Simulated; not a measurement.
# NiGa15N16, PBE +U: a self-consistent calculation at fixed positions

Program: an electronic-structure code (development build), plane waves with its own PAW datasets. The cell is a slab in vacuum. It was generated, and needn't be a real material.

## Input

Lengths are in Å, energies in eV and positions fractional. Keys for the starting density, mixing and convergence are left out.

```yaml
crystal:
  lattice:
    - [13.01649889, 0.0, 0.0]
    - [-6.50824945, 11.27261871, 0.0]
    - [0.0, 0.0, 12.0]
  atoms:
    - { symbol: Ni, position: [0.0, 0.0, 0.5], spin: 3.0 }
    - { symbol: Ga, position: [0.0, 0.25, 0.5] }
    - { symbol: Ga, position: [0.0, 0.5, 0.5] }
    - { symbol: Ga, position: [0.0, 0.75, 0.5] }
    - { symbol: Ga, position: [0.25, 0.0, 0.5] }
    - { symbol: Ga, position: [0.25, 0.25, 0.5] }
    - { symbol: Ga, position: [0.25, 0.5, 0.5] }
    - { symbol: Ga, position: [0.25, 0.75, 0.5] }
    - { symbol: Ga, position: [0.5, 0.0, 0.5] }
    - { symbol: Ga, position: [0.5, 0.25, 0.5] }
    - { symbol: Ga, position: [0.5, 0.5, 0.5] }
    - { symbol: Ga, position: [0.5, 0.75, 0.5] }
    - { symbol: Ga, position: [0.75, 0.0, 0.5] }
    - { symbol: Ga, position: [0.75, 0.25, 0.5] }
    - { symbol: Ga, position: [0.75, 0.5, 0.5] }
    - { symbol: Ga, position: [0.75, 0.75, 0.5] }
    - { symbol: "N", position: [0.088493139, 0.176986279, 0.5] }
    - { symbol: "N", position: [0.083333333, 0.416666667, 0.5] }
    - { symbol: "N", position: [0.083333333, 0.666666667, 0.5] }
    - { symbol: "N", position: [0.088493139, 0.911506861, 0.5] }
    - { symbol: "N", position: [0.333333333, 0.166666667, 0.5] }
    - { symbol: "N", position: [0.333333333, 0.416666667, 0.5] }
    - { symbol: "N", position: [0.333333333, 0.666666667, 0.5] }
    - { symbol: "N", position: [0.333333333, 0.916666667, 0.5] }
    - { symbol: "N", position: [0.583333333, 0.166666667, 0.5] }
    - { symbol: "N", position: [0.583333333, 0.416666667, 0.5] }
    - { symbol: "N", position: [0.583333333, 0.666666667, 0.5] }
    - { symbol: "N", position: [0.583333333, 0.916666667, 0.5] }
    - { symbol: "N", position: [0.833333333, 0.166666667, 0.5] }
    - { symbol: "N", position: [0.833333333, 0.416666667, 0.5] }
    - { symbol: "N", position: [0.833333333, 0.666666667, 0.5] }
    - { symbol: "N", position: [0.823013721, 0.911506861, 0.5] }
kpoints:
  mp_grid: { grid: [2, 2, 1], shift: [0.0, 0.0, 0.0] }
magnetization:
  spin_polarized: true
scf:
  occupations: { method: fermi_dirac }
hamiltonian:
  pseudopotentials: { kind: paw }
  xc: pbe
  hubbard:
    projectors: all-electron-ortho-atomic
    sites: [{ species: Ni, l: d, u_eff: 5.17 }]
basis:
  ecutwfc: 420
```

## Result

- Free energy: -68726.0816 eV per cell, -2147.6900 eV per atom (its zero depends on the PAW datasets)
- Energy extrapolated to zero smearing: -68725.9621 eV per cell
- Valence electrons: 293
- k-points at the start of the run: 4 (the crystal's symmetry wasn't imposed)
- Spin: collinear

Electrons near each atom are the smooth valence density's integral over a sphere (radii in Å: Ni 1.38, Ga 1.40, N 1.02). The spheres may overlap, only waves up to 11 Å⁻¹ are summed, and the values aren't ionic charges. The spin moments are the program's own, from other spheres that don't overlap.

| Atom | Electrons | Spin moment, μB |
|---|---|---|
| Ni 1 | 17.44 | 1.63 |
| Ga 2 | 12.87 | 0.00 |
| Ga 3 | 12.77 | 0.00 |
| Ga 4 | 12.87 | 0.00 |
| Ga 5 | 12.87 | 0.00 |
| Ga 6 | 12.87 | 0.00 |
| Ga 7 | 12.76 | 0.00 |
| Ga 8 | 12.76 | 0.00 |
| Ga 9 | 12.77 | 0.00 |
| Ga 10 | 12.76 | 0.00 |
| Ga 11 | 12.77 | 0.00 |
| Ga 12 | 12.76 | 0.00 |
| Ga 13 | 12.87 | 0.00 |
| Ga 14 | 12.76 | 0.00 |
| Ga 15 | 12.76 | 0.00 |
| Ga 16 | 12.87 | 0.00 |
| N 17 | 4.94 | 0.14 |
| N 18 | 4.95 | 0.02 |
| N 19 | 4.95 | 0.02 |
| N 20 | 4.94 | 0.14 |
| N 21 | 4.95 | 0.01 |
| N 22 | 4.95 | 0.02 |
| N 23 | 4.95 | 0.01 |
| N 24 | 4.95 | 0.02 |
| N 25 | 4.95 | 0.01 |
| N 26 | 4.95 | 0.01 |
| N 27 | 4.95 | 0.02 |
| N 28 | 4.95 | 0.02 |
| N 29 | 4.95 | 0.01 |
| N 30 | 4.95 | 0.01 |
| N 31 | 4.95 | 0.01 |
| N 32 | 4.94 | 0.14 |

Eigenvalues of the Hubbard occupation matrices (spin up; spin down):

- Ni 1 3d: 0.98 0.99 0.99 1.00 1.00; 0.17 0.17 0.97 0.97 0.98

Long-wave Fourier components of the smooth valence density, as its integral over the cell times exp(-iG·r), in electrons:

| h k l | d, Å | Re | Im |
|---|---|---|---|
| 0 0 1 | 12.000 | -285 | -0.01 |
| 0 1 0 | 11.273 | 4.61 | 0.14 |
| 1 -1 0 | 11.273 | 4.62 | 0.14 |
| 1 0 0 | 11.273 | 4.62 | -0.14 |
| 0 1 1 | 8.216 | -4.58 | -0.15 |
| 0 1 -1 | 8.216 | -4.58 | -0.12 |
| 1 -1 1 | 8.216 | -4.58 | -0.15 |
| 1 -1 -1 | 8.216 | -4.58 | -0.12 |
| 1 0 1 | 8.216 | -4.58 | 0.12 |
| 1 0 -1 | 8.216 | -4.58 | 0.15 |
| 1 -2 0 | 6.508 | 4.08 | 0.00 |
| 1 1 0 | 6.508 | 4.08 | 0.00 |
| 2 -1 0 | 6.508 | 4.08 | 0.00 |
| 0 0 2 | 6.000 | 264 | 0.03 |

This state isn't known to be the ground state.
